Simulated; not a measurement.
# Ba2S4Sn4, r2SCAN with spin-orbit coupling: a self-consistent calculation at fixed positions

Program: an electronic-structure code (development build), plane waves with its own PAW datasets. The cell is a known structure type with other elements put in, at an estimated volume. It was generated, and needn't be a real material.

## Input

Lengths are in Å, energies in eV and positions fractional. Keys for the starting density, mixing and convergence are left out.

```yaml
crystal:
  lattice:
    - [4.827019, 0.0, 0.0]
    - [0.0, 4.827019, 0.0]
    - [0.0, 0.0, 11.291407]
  atoms:
    - { symbol: Ba, position: [0.25, 0.25, 0.74427] }
    - { symbol: Ba, position: [0.75, 0.75, 0.25573] }
    - { symbol: S, position: [0.25, 0.25, 0.13212] }
    - { symbol: S, position: [0.75, 0.75, 0.86788] }
    - { symbol: S, position: [0.75, 0.25, 0.5] }
    - { symbol: S, position: [0.25, 0.75, 0.5] }
    - { symbol: Sn, position: [0.25, 0.25, 0.3756] }
    - { symbol: Sn, position: [0.75, 0.75, 0.6244] }
    - { symbol: Sn, position: [0.75, 0.25, 0.0] }
    - { symbol: Sn, position: [0.25, 0.75, 0.0] }
kpoints:
  mp_grid: { grid: [4, 4, 2], shift: [0.0, 0.0, 0.0] }
magnetization:
  noncollinear: true
  spin_orbit: true
scf:
  occupations: { method: fermi_dirac, width: 0.0131 }
hamiltonian:
  pseudopotentials: { kind: paw_fr }
  xc: r2scan
basis:
  ecutwfc: 500
```

## Result

- Free energy: -39641.4334 eV per cell, -3964.1433 eV per atom (its zero depends on the PAW datasets)
- Energy extrapolated to zero smearing: -39641.4290 eV per cell
- Valence electrons: 100
- k-points at the start of the run: 12
- Spin: spinor wavefunctions, with every site's spin moment under 0.01 μB

Electrons near each atom are the smooth valence density's integral over a sphere (radii in Å: Ba 1.40, S 1.32, Sn 1.40). The spheres may overlap, only waves up to 11 Å⁻¹ are summed, and the values aren't ionic charges.

| Atom | Electrons |
|---|---|
| Ba 1 | 7.34 |
| Ba 2 | 7.34 |
| S 3 | 5.27 |
| S 4 | 5.27 |
| S 5 | 5.29 |
| S 6 | 5.29 |
| Sn 7 | 12.16 |
| Sn 8 | 12.16 |
| Sn 9 | 12.18 |
| Sn 10 | 12.18 |

Long-wave Fourier components of the smooth valence density, as its integral over the cell times exp(-iG·r), in electrons:

| h k l | d, Å | Re | Im |
|---|---|---|---|
| 0 0 1 | 11.291 | 3.42 | 0.00 |
| 0 0 2 | 5.646 | 18.5 | 0.00 |
| 0 1 1 | 4.439 | -9.60 | 0.00 |
| 0 1 -1 | 4.439 | 9.60 | 0.00 |
| 1 0 1 | 4.439 | -9.60 | 0.00 |
| 1 0 -1 | 4.439 | 9.60 | 0.00 |
| 0 0 3 | 3.764 | 20.6 | 0.00 |
| 0 1 2 | 3.669 | 11.3 | 0.00 |
| 0 1 -2 | 3.669 | -11.3 | 0.00 |
| 1 0 2 | 3.669 | 11.3 | 0.00 |
| 1 0 -2 | 3.669 | -11.3 | 0.00 |
| 1 1 0 | 3.413 | -8.24 | 0.00 |
| 1 -1 0 | 3.413 | 8.24 | 0.00 |
| 1 1 1 | 3.267 | 19.9 | 0.00 |

This state isn't known to be the ground state.
